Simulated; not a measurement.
# V2Mg2O6, r2SCAN +U: a self-consistent calculation at fixed positions

Program: an electronic-structure code (development build), plane waves with its own PAW datasets. The cell is strained, with displaced atoms. It was generated, and needn't be a real material.

## Input

Lengths are in Å, energies in eV and positions fractional. Keys for the starting density, mixing and convergence are left out.

```yaml
crystal:
  lattice:
    - [5.416244, 0.027009, 0.010345]
    - [2.682552, -5.097389, 0.03285]
    - [-0.010243, 0.028949, -5.319463]
  atoms:
    - { symbol: V, position: [0.331573, 0.348003, 0.99562], spin: 2.0 }
    - { symbol: V, position: [0.66444, 0.643213, 0.005555], spin: 2.0 }
    - { symbol: Mg, position: [0.192139, 0.61562, 0.498092] }
    - { symbol: Mg, position: [0.808684, 0.378673, 0.496506] }
    - { symbol: O, position: [0.495431, 0.50296, 0.745155] }
    - { symbol: O, position: [0.998551, 0.505138, 0.24718] }
    - { symbol: O, position: [0.501784, 0.503889, 0.248137] }
    - { symbol: O, position: [0.001776, 0.497689, 0.752897] }
    - { symbol: O, position: [0.998517, 0.996548, 0.503906] }
    - { symbol: O, position: [0.497166, 0.011694, 0.999412] }
kpoints:
  mp_grid: { grid: [4, 4, 4], shift: [0.0, 0.0, 0.5] }
magnetization:
  spin_polarized: true
scf:
  occupations: { method: fermi_dirac }
hamiltonian:
  pseudopotentials: { kind: paw }
  xc: r2scan
  hubbard:
    projectors: all-electron-ortho-atomic
    sites: [{ species: V, l: d, u_eff: 3.6 }]
basis:
  ecutwfc: 500
```

## Result

- Free energy: -13101.6396 eV per cell, -1310.1640 eV per atom (its zero depends on the PAW datasets)
- Energy extrapolated to zero smearing: -13101.6353 eV per cell
- Valence electrons: 82
- k-points at the start of the run: 32
- Spin: collinear
- Total spin moment of the cell: about 2.0 μB

Electrons near each atom are the smooth valence density's integral over a sphere (radii in Å: V 1.40, Mg 1.40, O 0.95). The spheres may overlap, only waves up to 11 Å⁻¹ are summed, and the values aren't ionic charges. The spin moments are the program's own, from other spheres that don't overlap.

| Atom | Electrons | Spin moment, μB |
|---|---|---|
| V 1 | 12.84 | 0.93 |
| V 2 | 12.56 | 1.45 |
| Mg 3 | 10.08 | 0.00 |
| Mg 4 | 9.96 | 0.00 |
| O 5 | 5.80 | -0.03 |
| O 6 | 5.78 | -0.04 |
| O 7 | 5.82 | -0.03 |
| O 8 | 5.76 | -0.04 |
| O 9 | 5.47 | -0.77 |
| O 10 | 5.78 | -0.17 |

Long-wave Fourier components of the smooth valence density, as the integral over the cell of the density times exp(-iG·r), in electrons:

| h k l | d, Å | Re | Im |
|---|---|---|---|
| 0 0 1 | 5.319 | 4.35 | -0.20 |
| 0 1 0 | 5.111 | -36.5 | -0.49 |
| 1 0 0 | 4.806 | -4.35 | -0.27 |
| 1 1 0 | 4.766 | -1.97 | 0.19 |
| 0 1 -1 | 3.705 | -0.49 | -0.94 |
| 0 1 1 | 3.665 | 0.87 | -0.17 |
| 1 0 1 | 3.569 | -23.4 | -0.11 |
| 1 1 -1 | 3.565 | -22.1 | -0.32 |
| 1 0 -1 | 3.563 | -24.9 | -0.20 |
| 1 1 1 | 3.535 | -23.6 | -0.28 |
| 1 -1 0 | 2.897 | 3.20 | -0.27 |
| 1 2 0 | 2.871 | 2.63 | 1.60 |
| 2 1 0 | 2.708 | 19.7 | 1.13 |
| 0 0 2 | 2.660 | 19.7 | -0.18 |

This state isn't known to be the ground state.
